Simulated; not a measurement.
# OK4As2, PBE: a self-consistent calculation at fixed positions

Program: an electronic-structure code (development build), plane waves with its own PAW datasets. The cell is a crystal's, with a point defect. It was generated, and needn't be a real material.

## Input

Lengths are in Å, energies in eV and positions fractional. Keys for the starting density, mixing and convergence are left out.

```yaml
crystal:
  lattice:
    - [2.939221, 5.027549, -0.031166]
    - [-2.941192, 5.028687, -0.044821]
    - [0.021329, -3.418491, 9.08055]
  atoms:
    - { symbol: O, position: [0.004928, 0.999898, 0.003632] }
    - { symbol: K, position: [0.381703, 0.373372, 0.127414] }
    - { symbol: K, position: [0.622686, 0.617459, 0.87246] }
    - { symbol: As, position: [0.076342, 0.078533, 0.236294] }
    - { symbol: As, position: [0.930886, 0.918528, 0.766602] }
    - { symbol: K, position: [0.194836, 0.215326, 0.626528] }
    - { symbol: K, position: [0.79641, 0.780023, 0.374943] }
kpoints:
  mp_grid: { grid: [4, 4, 2], shift: [0.5, 0.5, 0.5] }
magnetization:
  spin_polarized: false
scf:
  occupations: { method: fermi_dirac }
  lower_state_search: "off"
hamiltonian:
  pseudopotentials: { kind: paw }
  xc: pbe
basis:
  ecutwfc: 420
```

## Result

- Free energy: -16430.6341 eV per cell, -2347.2334 eV per atom (its zero depends on the PAW datasets)
- Energy extrapolated to zero smearing: -16430.5276 eV per cell
- Valence electrons: 72
- k-points at the start of the run: 16
- Spin: not polarised

Electrons near each atom are the smooth valence density's integral over a sphere (radii in Å: O 0.95, K 1.40, As 1.40). The spheres may overlap, only waves up to 11 Å⁻¹ are summed, and the values aren't ionic charges.

| Atom | Electrons |
|---|---|
| O 1 | 5.46 |
| K 2 | 7.81 |
| K 3 | 7.81 |
| As 4 | 13.82 |
| As 5 | 13.80 |
| K 6 | 7.82 |
| K 7 | 7.82 |

Long-wave Fourier components of the smooth valence density, as its integral over the cell times exp(-iG·r), in electrons:

| h k l | d, Å | Re | Im |
|---|---|---|---|
| 0 0 1 | 9.054 | 8.42 | -0.10 |
| 1 0 0 | 4.986 | 22.9 | -0.44 |
| 0 1 0 | 4.980 | 20.9 | -0.03 |
| 1 1 -1 | 4.957 | 21.9 | -0.12 |
| 0 1 -1 | 4.774 | 8.33 | 0.16 |
| 1 0 -1 | 4.760 | 6.46 | -0.61 |
| 1 1 0 | 4.692 | 8.87 | -0.83 |
| 0 0 2 | 4.527 | -20.0 | 0.22 |
| 1 1 -2 | 4.070 | -10.8 | 0.18 |
| 1 0 1 | 4.059 | -10.1 | 0.29 |
| 0 1 1 | 4.044 | -9.83 | -0.41 |
| 0 1 -2 | 3.731 | 7.58 | 0.26 |
| 1 0 -2 | 3.715 | 6.45 | 0.44 |
| 1 1 1 | 3.663 | 7.92 | 0.68 |

This state isn't known to be the ground state.
